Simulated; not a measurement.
# I2Zn2O8H2, a composed functional: a self-consistent calculation at fixed positions

Program: an electronic-structure code (development build), plane waves with its own PAW datasets. The cell matches entry 7019641 of the Crystallography Open Database, at 1.040 times its volume per atom.

## Input

Lengths are in Å, energies in eV and positions fractional. Keys for the starting density, mixing and convergence are left out.

```yaml
crystal:
  lattice:
    - [4.738205, 0.0, 0.0]
    - [2.369102, -5.693505, 0.0]
    - [0.002128, 0.0, -6.414058]
  atoms:
    - { symbol: I, position: [0.77094, 0.38992, 0.6449] }
    - { symbol: I, position: [0.16086, 0.61008, 0.1449] }
    - { symbol: Zn, position: [0.4641, 0.0024, 0.8962] }
    - { symbol: Zn, position: [0.4665, 0.9976, 0.3962] }
    - { symbol: O, position: [0.7014, 0.1132, 0.6455] }
    - { symbol: O, position: [0.8146, 0.8868, 0.1455] }
    - { symbol: O, position: [0.0416, 0.3128, 0.4301] }
    - { symbol: O, position: [0.3544, 0.6872, 0.9301] }
    - { symbol: O, position: [0.5753, 0.3174, 0.4285] }
    - { symbol: O, position: [0.8927, 0.6826, 0.9285] }
    - { symbol: O, position: [0.2081, 0.1758, 0.1468] }
    - { symbol: O, position: [0.3839, 0.8242, 0.6468] }
    - { symbol: H, position: [0.035, 0.33, 0.14] }
    - { symbol: H, position: [0.365, 0.67, 0.64] }
kpoints:
  mp_grid: { grid: [4, 3, 3], shift: [0.0, 0.0, 0.5] }
magnetization:
  spin_polarized: false
scf:
  occupations: { method: fermi_dirac }
  lower_state_search: "off"
hamiltonian:
  pseudopotentials: { kind: paw }
  xc: { exchange: { b88: 0.7, slater: 0.3 }, correlation: lyp }
basis:
  ecutwfc: 420
```

## Result

- Free energy: -26017.0748 eV per cell, -1858.3625 eV per atom (its zero depends on the PAW datasets)
- Energy extrapolated to zero smearing: -26016.9973 eV per cell
- Valence electrons: 108
- k-points at the start of the run: 19
- Spin: not polarised

Electrons near each atom are the smooth valence density's integral over a sphere (radii in Å: I 1.40, Zn 1.40, O 0.95, H 0.66). The spheres may overlap, only waves up to 11 Å⁻¹ are summed, and the values aren't ionic charges.

| Atom | Electrons |
|---|---|
| I 1 | 16.06 |
| I 2 | 16.06 |
| Zn 3 | 11.27 |
| Zn 4 | 11.27 |
| O 5 | 5.71 |
| O 6 | 5.70 |
| O 7 | 5.75 |
| O 8 | 5.75 |
| O 9 | 5.74 |
| O 10 | 5.74 |
| O 11 | 5.79 |
| O 12 | 5.79 |
| H 13 | 1.03 |
| H 14 | 1.03 |

Long-wave Fourier components of the smooth valence density, as its integral over the cell times exp(-iG·r), in electrons:

| h k l | d, Å | Re | Im |
|---|---|---|---|
| 0 1 0 | 5.694 | 3.23 | 0.00 |
| 1 0 0 | 4.375 | -11.2 | -1.72 |
| 1 1 0 | 4.375 | -11.2 | -1.72 |
| 0 1 1 | 4.258 | 1.35 | 24.5 |
| 0 1 -1 | 4.258 | -1.35 | 24.5 |
| 1 0 1 | 3.615 | -7.80 | -25.9 |
| 1 1 1 | 3.615 | 7.79 | 25.9 |
| 1 0 -1 | 3.614 | 25.6 | -4.54 |
| 1 1 -1 | 3.614 | -25.6 | 4.54 |
| 0 0 2 | 3.207 | 5.94 | -8.00 |
| 1 2 0 | 2.962 | -34.3 | -1.65 |
| 1 -1 0 | 2.962 | -34.3 | -1.65 |
| 0 2 0 | 2.847 | 3.87 | 0.00 |
| 0 1 2 | 2.794 | 0.97 | 14.7 |

This state isn't known to be the ground state.
